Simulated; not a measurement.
# SrSe, a composed functional: a self-consistent calculation at fixed positions

Program: an electronic-structure code (development build), plane waves with its own PAW datasets. The cell is a known structure type with other elements put in, then strained and with its atoms displaced. It was generated, and needn't be a real material.

## Input

Lengths are in Å, energies in eV and positions fractional. Keys for the starting density, mixing and convergence are left out.

```yaml
crystal:
  lattice:
    - [0.117059, 3.159066, 3.176425]
    - [3.128392, 0.087356, 3.206128]
    - [3.185631, 3.246008, 0.030117]
  atoms:
    - { symbol: Sr, position: [0.983025, 0.967452, 0.019606] }
    - { symbol: Se, position: [0.497972, 0.471283, 0.52686] }
kpoints:
  mp_grid: { grid: [5, 5, 5], shift: [0.5, 0.0, 0.5] }
magnetization:
  spin_polarized: false
scf:
  occupations: { method: fermi_dirac }
  lower_state_search: "off"
hamiltonian:
  pseudopotentials: { kind: paw }
  xc:
    exchange: { pbe: { weight: 1.0, kappa: 0.712, mu: 0.1085 } }
    correlation: pbe
basis:
  ecutwfc: 420
```

## Result

- Free energy: -8887.9609 eV per cell, -4443.9804 eV per atom (its zero depends on the PAW datasets)
- Energy extrapolated to zero smearing: -8887.9609 eV per cell
- Valence electrons: 26
- k-points at the start of the run: 63
- Spin: not polarised

Electrons near each atom are the smooth valence density's integral over a sphere (radii in Å: Sr 1.40, Se 1.40). The spheres may overlap, only waves up to 11 Å⁻¹ are summed, and the values aren't ionic charges.

| Atom | Electrons |
|---|---|
| Sr 1 | 8.03 |
| Se 2 | 15.05 |

Long-wave Fourier components of the smooth valence density, as the integral over the cell of the density times exp(-iG·r), in electrons:

| h k l | d, Å | Re | Im |
|---|---|---|---|
| 1 1 1 | 3.721 | -6.76 | 0.78 |
| 0 0 1 | 3.674 | -6.50 | 1.37 |
| 0 1 0 | 3.584 | -6.51 | -1.05 |
| 1 0 0 | 3.539 | -6.60 | 0.44 |
| 1 1 0 | 3.176 | 15.8 | 3.68 |
| 1 0 1 | 3.155 | 16.1 | -1.84 |
| 0 1 1 | 3.095 | 15.9 | 0.51 |
| 1 1 2 | 2.273 | 11.7 | -1.06 |
| 0 1 -1 | 2.239 | 10.9 | 3.90 |
| 1 2 1 | 2.238 | 11.2 | 2.88 |
| 2 1 1 | 2.237 | 11.4 | 1.18 |
| 1 0 -1 | 2.196 | 11.1 | 2.18 |
| 1 -1 0 | 2.150 | 10.9 | -1.65 |
| 2 1 2 | 1.933 | -5.26 | 1.35 |

This state isn't known to be the ground state.
